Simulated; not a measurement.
# O8Re2Cd2, a composed functional: a self-consistent calculation at fixed positions

Program: an electronic-structure code (development build), plane waves with its own PAW datasets. The cell is a known structure type with other elements put in, at an estimated volume. It was generated, and needn't be a real material.

## Input

Lengths are in Å, energies in eV and positions fractional. Keys for the starting density, mixing and convergence are left out.

```yaml
crystal:
  lattice:
    - [3.66221136, 0.0, 0.0]
    - [1.83110568, -7.11360091, 0.0]
    - [0.0, 0.0, -5.27915644]
  atoms:
    - { symbol: O, position: [0.188, 0.624, 0.515] }
    - { symbol: O, position: [0.812, 0.376, 0.015] }
    - { symbol: O, position: [0.812, 0.376, 0.485] }
    - { symbol: O, position: [0.188, 0.624, 0.985] }
    - { symbol: Re, position: [0.0839, 0.8322, 0.75] }
    - { symbol: Re, position: [0.9161, 0.1678, 0.25] }
    - { symbol: Cd, position: [0.312, 0.376, 0.75] }
    - { symbol: Cd, position: [0.688, 0.624, 0.25] }
    - { symbol: O, position: [0.591, 0.818, 0.75] }
    - { symbol: O, position: [0.409, 0.182, 0.25] }
    - { symbol: O, position: [0.0, 0.0, 0.0] }
    - { symbol: O, position: [0.0, 0.0, 0.5] }
kpoints:
  mp_grid: { grid: [5, 3, 4], shift: [0.0, 0.5, 0.0] }
magnetization:
  spin_polarized: false
scf:
  occupations: { method: gaussian, width: 0.2098 }
  lower_state_search: "off"
hamiltonian:
  pseudopotentials: { kind: paw }
  xc: { exchange: rpw86, correlation: pbe }
basis:
  ecutwfc: 420
```

## Result

- Free energy: -43067.9358 eV per cell, -3588.9947 eV per atom (its zero depends on the PAW datasets)
- Energy extrapolated to zero smearing: -43067.8835 eV per cell
- Valence electrons: 118
- k-points at the start of the run: 24
- Spin: not polarised

Electrons near each atom are the smooth valence density's integral over a sphere (radii in Å: O 0.95, Re 1.40, Cd 1.40). The spheres may overlap, only waves up to 11 Å⁻¹ are summed, and the values aren't ionic charges.

| Atom | Electrons |
|---|---|
| O 1 | 5.75 |
| O 2 | 5.75 |
| O 3 | 5.75 |
| O 4 | 5.75 |
| Re 5 | 15.49 |
| Re 6 | 15.49 |
| Cd 7 | 18.81 |
| Cd 8 | 18.81 |
| O 9 | 5.93 |
| O 10 | 5.93 |
| O 11 | 6.01 |
| O 12 | 6.01 |

Long-wave Fourier components of the smooth valence density, as its integral over the cell times exp(-iG·r), in electrons:

| h k l | d, Å | Re | Im |
|---|---|---|---|
| 0 1 0 | 7.114 | -13.5 | 0.00 |
| 0 1 1 | 4.239 | -6.63 | 0.00 |
| 0 1 -1 | 4.239 | 6.63 | 0.00 |
| 0 2 0 | 3.557 | -5.60 | 0.00 |
| 1 0 0 | 3.547 | 13.8 | 0.00 |
| 1 1 0 | 3.547 | 13.8 | 0.00 |
| 0 2 1 | 2.950 | -45.2 | 0.00 |
| 0 2 -1 | 2.950 | 45.2 | 0.00 |
| 1 0 1 | 2.944 | 29.2 | 0.00 |
| 1 0 -1 | 2.944 | -29.2 | 0.00 |
| 1 1 1 | 2.944 | -29.2 | 0.00 |
| 1 1 -1 | 2.944 | 29.2 | 0.00 |
| 1 2 0 | 2.899 | 17.8 | 0.00 |
| 1 -1 0 | 2.899 | 17.8 | 0.00 |

This state isn't known to be the ground state.
